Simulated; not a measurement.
# Zr3Cd, a composed functional: a self-consistent calculation at fixed positions

Program: an electronic-structure code (development build), plane waves with its own PAW datasets. The cell is a known structure type with other elements put in, at an estimated volume. It was generated, and needn't be a real material.

## Input

Lengths are in Å, energies in eV and positions fractional. Keys for the starting density, mixing and convergence are left out.

```yaml
crystal:
  lattice:
    - [4.419178, 0.0, 0.0]
    - [0.0, 4.419178, 0.0]
    - [0.0, 0.0, 4.419178]
  atoms:
    - { symbol: Zr, position: [0.0, 0.5, 0.5] }
    - { symbol: Zr, position: [0.5, 0.0, 0.5] }
    - { symbol: Zr, position: [0.5, 0.5, 0.0] }
    - { symbol: Cd, position: [0.0, 0.0, 0.0] }
kpoints:
  mp_grid: { grid: [3, 3, 3], shift: [0, 0, 0] }
magnetization:
  spin_polarized: false
scf:
  occupations: { method: fermi_dirac, width: 0.0979 }
hamiltonian:
  pseudopotentials: { kind: paw }
  xc:
    exchange: hjs_pbesol
    correlation: pbesol
    exx: { coeff: 0.175, omega: 0.171 }
basis:
  ecutwfc: 420
```

## Result

The hybrid ran on the mesh above. Its free energy and density were then corrected to a 4×4×4 mesh, by adding the change that a PBEsol run showed between the two meshes.

- Free energy: -20623.0488 eV per cell, -5155.7622 eV per atom (its zero depends on the PAW datasets)
- Valence electrons: 56
- k-points at the start of the run: 4
- Spin: not polarised

Electrons near each atom are the smooth valence density's integral over a sphere (radii in Å: Zr 1.40, Cd 1.40). The spheres may overlap, only waves up to 11 Å⁻¹ are summed, and the values aren't ionic charges.

| Atom | Electrons |
|---|---|
| Zr 1 | 10.05 |
| Zr 2 | 10.05 |
| Zr 3 | 10.05 |
| Cd 4 | 18.99 |

Long-wave Fourier components of the smooth valence density, as its integral over the cell times exp(-iG·r), in electrons:

| h k l | d, Å | Re | Im |
|---|---|---|---|
| 0 0 1 | 4.419 | 8.05 | 0.00 |
| 0 1 0 | 4.419 | 8.05 | 0.00 |
| 1 0 0 | 4.419 | 8.05 | 0.00 |
| 0 1 1 | 3.125 | 7.73 | 0.00 |
| 0 1 -1 | 3.125 | 7.73 | 0.00 |
| 1 0 1 | 3.125 | 7.73 | 0.00 |
| 1 0 -1 | 3.125 | 7.73 | 0.00 |
| 1 1 0 | 3.125 | 7.73 | 0.00 |
| 1 -1 0 | 3.125 | 7.73 | 0.00 |
| 1 1 1 | 2.551 | 26.0 | 0.00 |
| 1 1 -1 | 2.551 | 26.0 | 0.00 |
| 1 -1 1 | 2.551 | 26.0 | 0.00 |
| 1 -1 -1 | 2.551 | 26.0 | 0.00 |
| 0 0 2 | 2.210 | 21.7 | 0.00 |

This state isn't known to be the ground state.
